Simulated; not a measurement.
# K2TiF6, LDA: a self-consistent calculation at fixed positions

Program: an electronic-structure code (development build), plane waves with its own PAW datasets. The cell is a slab in vacuum. It was generated, and needn't be a real material.

## Input

Lengths are in Å, energies in eV and positions fractional. Keys for the starting density, mixing and convergence are left out.

```yaml
crystal:
  lattice:
    - [4.403702, 0.0, 0.0]
    - [0.106305, -5.719613, 0.0]
    - [0.0, 0.0, 20.5040222]
  atoms:
    - { symbol: K, position: [0.742742, 0.751738, 0.58544719] }
    - { symbol: K, position: [0.302354, 0.775213, 0.42448939] }
    - { symbol: Ti, position: [0.000705, 0.265202, 0.50030532] }
    - { symbol: F, position: [0.205015, 0.472372, 0.54610605] }
    - { symbol: F, position: [0.217864, 0.234838, 0.41455281] }
    - { symbol: F, position: [0.186864, 0.999154, 0.54024363] }
    - { symbol: F, position: [0.776468, 0.232439, 0.57635434] }
    - { symbol: F, position: [0.737832, 0.015406, 0.45400119] }
    - { symbol: F, position: [0.805995, 0.492943, 0.46148621] }
kpoints:
  mp_grid: { grid: [4, 3, 1], shift: [0.5, 0.0, 0.0] }
magnetization:
  spin_polarized: true
  magnetic_field: 11.83
scf:
  occupations: { method: gaussian, width: 0.1088 }
hamiltonian:
  pseudopotentials: { kind: paw }
  xc: lda
efield:
  axis: 3
  dipole_correction: true
basis:
  ecutwfc: 420
```

## Result

- Free energy: -10216.1275 eV per cell, -1135.1253 eV per atom (its zero depends on the PAW datasets)
- Energy extrapolated to zero smearing: -10216.1275 eV per cell
- Valence electrons: 72
- k-points at the start of the run: 6
- Spin: collinear, with every site's spin moment under 0.01 μB

Electrons near each atom are the smooth valence density's integral over a sphere (radii in Å: K 1.40, Ti 1.40, F 0.96). The spheres may overlap, only waves up to 11 Å⁻¹ are summed, and the values aren't ionic charges.

| Atom | Electrons |
|---|---|
| K 1 | 7.81 |
| K 2 | 7.84 |
| Ti 3 | 12.63 |
| F 4 | 6.73 |
| F 5 | 6.64 |
| F 6 | 6.70 |
| F 7 | 6.70 |
| F 8 | 6.66 |
| F 9 | 6.74 |

Long-wave Fourier components of the smooth valence density, as its integral over the cell times exp(-iG·r), in electrons:

| h k l | d, Å | Re | Im |
|---|---|---|---|
| 0 0 1 | 20.504 | -66.4 | 0.17 |
| 0 0 2 | 10.252 | 51.2 | -0.26 |
| 0 0 3 | 6.835 | -30.6 | 0.24 |
| 0 1 0 | 5.720 | 1.92 | -10.8 |
| 0 1 1 | 5.509 | -2.25 | 9.77 |
| 0 1 -1 | 5.509 | -0.88 | 11.7 |
| 0 0 4 | 5.126 | 9.94 | -0.14 |
| 0 1 2 | 4.995 | 1.40 | -8.76 |
| 0 1 -2 | 4.995 | -0.15 | -12.1 |
| 1 0 0 | 4.403 | 14.7 | 0.69 |
| 0 1 3 | 4.386 | 0.62 | 7.86 |
| 0 1 -3 | 4.386 | 0.61 | 11.7 |
| 1 0 1 | 4.305 | -20.1 | 0.76 |
| 1 0 -1 | 4.305 | -8.65 | -2.01 |

This state isn't known to be the ground state.
